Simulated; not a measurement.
# K4P4Na2In2, a composed functional: a self-consistent calculation at fixed positions

Program: an electronic-structure code (development build), plane waves with its own PAW datasets. The cell is a known structure type with other elements put in, at an estimated volume, with no exact symmetry. It was generated, and needn't be a real material.

## Input

Lengths are in Å, energies in eV and positions fractional. Keys for the starting density, mixing and convergence are left out.

```yaml
crystal:
  lattice:
    - [0.00146627, 0.0026775, 6.70032172]
    - [6.63466257, 0.01207024, 0.00147127]
    - [3.33011865, 7.55839562, -3.34641667]
  atoms:
    - { symbol: K, position: [0.8238, 0.42881, 0.641366] }
    - { symbol: K, position: [0.209225, 0.582444, 0.353421] }
    - { symbol: K, position: [0.671218, 0.048956, 0.356922] }
    - { symbol: K, position: [0.323207, 0.934938, 0.640423] }
    - { symbol: P, position: [0.589163, 0.652188, 0.182025] }
    - { symbol: P, position: [0.339504, 0.393784, 0.775057] }
    - { symbol: P, position: [0.899359, 0.815711, 0.816693] }
    - { symbol: P, position: [0.084036, 0.170227, 0.204569] }
    - { symbol: Na, position: [0.264904, 0.012084, 0.007521] }
    - { symbol: Na, position: [0.717803, 0.984723, 0.991254] }
    - { symbol: In, position: [0.748304, 0.50974, 0.011268] }
    - { symbol: In, position: [0.252203, 0.487191, 0.011711] }
kpoints:
  mp_grid: { grid: [3, 3, 3], shift: [0.5, 0.0, 0.5] }
magnetization:
  spin_polarized: false
scf:
  occupations: { method: methfessel_paxton, width: 0.0166 }
  lower_state_search: "off"
hamiltonian:
  pseudopotentials: { kind: paw }
  xc:
    exchange: { pbe: { weight: 1.0, kappa: 0.622, mu: 0.2593 } }
    correlation: { pbe: { weight: 1.0, beta: 0.063 } }
basis:
  ecutwfc: 420
```

## Result

- Free energy: -23457.0280 eV per cell, -1954.7523 eV per atom (its zero depends on the PAW datasets)
- Energy extrapolated to zero smearing: -23457.0280 eV per cell
- Valence electrons: 100
- k-points at the start of the run: 14
- Spin: not polarised

Electrons near each atom are the smooth valence density's integral over a sphere (radii in Å: K 1.40, P 1.39, Na 1.40, In 1.40). The spheres may overlap, only waves up to 11 Å⁻¹ are summed, and the values aren't ionic charges.

| Atom | Electrons |
|---|---|
| K 1 | 7.84 |
| K 2 | 7.84 |
| K 3 | 7.83 |
| K 4 | 7.84 |
| P 5 | 4.44 |
| P 6 | 4.31 |
| P 7 | 4.37 |
| P 8 | 4.33 |
| Na 9 | 8.39 |
| Na 10 | 8.40 |
| In 11 | 11.46 |
| In 12 | 11.46 |

Long-wave Fourier components of the smooth valence density, as its integral over the cell times exp(-iG·r), in electrons:

| h k l | d, Å | Re | Im |
|---|---|---|---|
| 0 0 1 | 7.554 | 26.0 | -1.64 |
| 1 0 0 | 6.127 | -3.04 | -1.79 |
| 1 0 -1 | 6.123 | -0.80 | -0.91 |
| 0 1 1 | 6.083 | -6.76 | 0.67 |
| 0 1 0 | 6.067 | -7.17 | 2.10 |
| 1 1 0 | 4.715 | -5.76 | -0.70 |
| 1 -1 -1 | 4.713 | 0.44 | 0.55 |
| 1 0 1 | 4.027 | -1.58 | 2.22 |
| 1 0 -2 | 4.024 | -1.50 | 1.26 |
| 0 1 2 | 4.018 | -4.40 | 4.09 |
| 1 1 1 | 4.006 | 2.52 | -1.90 |
| 0 1 -1 | 4.004 | -4.34 | 0.38 |
| 1 -1 -2 | 4.002 | 11.3 | -2.69 |
| 1 -1 0 | 3.995 | -7.04 | 3.05 |

This state isn't known to be the ground state.
